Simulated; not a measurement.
# SbTb, PBE: a self-consistent calculation at fixed positions

Program: an electronic-structure code (development build), plane waves with its own PAW datasets. The cell is a crystal's, with a point defect. It was generated, and needn't be a real material.

## Input

Lengths are in Å, energies in eV and positions fractional. Keys for the starting density, mixing and convergence are left out.

```yaml
crystal:
  lattice:
    - [0.049013, 3.039596, 3.027725]
    - [3.163959, -0.040748, 3.117486]
    - [3.099473, 3.064872, 0.023738]
  atoms:
    - { symbol: Sb, position: [0.454466, 0.519609, 0.48596] }
    - { symbol: Tb, position: [0.07199, 0.064794, 0.920455] }
kpoints:
  mp_grid: { grid: [5, 5, 5], shift: [0.5, 0.0, 0.5] }
magnetization:
  spin_polarized: false
scf:
  occupations: { method: fermi_dirac }
  lower_state_search: "off"
hamiltonian:
  pseudopotentials: { kind: paw }
  xc: pbe
basis:
  ecutwfc: 420
```

## Result

- Free energy: -16424.3367 eV per cell, -8212.1683 eV per atom (its zero depends on the PAW datasets)
- Energy extrapolated to zero smearing: -16423.9294 eV per cell
- Valence electrons: 34
- k-points at the start of the run: 63
- Spin: not polarised

Electrons near each atom are the smooth valence density's integral over a sphere (radii in Å: Sb 1.40, Tb 1.40). The spheres may overlap, only waves up to 11 Å⁻¹ are summed, and the values aren't ionic charges.

| Atom | Electrons |
|---|---|
| Sb 1 | 13.37 |
| Tb 2 | 16.96 |

Long-wave Fourier components of the smooth valence density, as its integral over the cell times exp(-iG·r), in electrons:

| h k l | d, Å | Re | Im |
|---|---|---|---|
| 0 1 0 | 3.631 | 1.90 | -3.99 |
| 1 1 1 | 3.568 | 2.37 | -7.17 |
| 0 0 1 | 3.532 | 1.32 | 5.37 |
| 1 0 0 | 3.493 | 1.97 | -8.53 |
| 0 1 1 | 3.106 | 21.0 | 0.78 |
| 1 0 1 | 3.072 | 20.3 | 3.90 |
| 1 1 0 | 3.059 | 16.6 | -7.39 |
| 1 2 1 | 2.220 | 12.8 | -5.26 |
| 0 1 -1 | 2.191 | 11.6 | -8.16 |
| 1 -1 0 | 2.189 | 14.6 | 2.18 |
| 1 1 2 | 2.179 | 14.6 | 3.35 |
| 2 1 1 | 2.145 | 11.2 | -2.90 |
| 1 0 -1 | 2.140 | 11.1 | -5.63 |
| 0 2 1 | 1.894 | 1.49 | -1.41 |

This state isn't known to be the ground state.
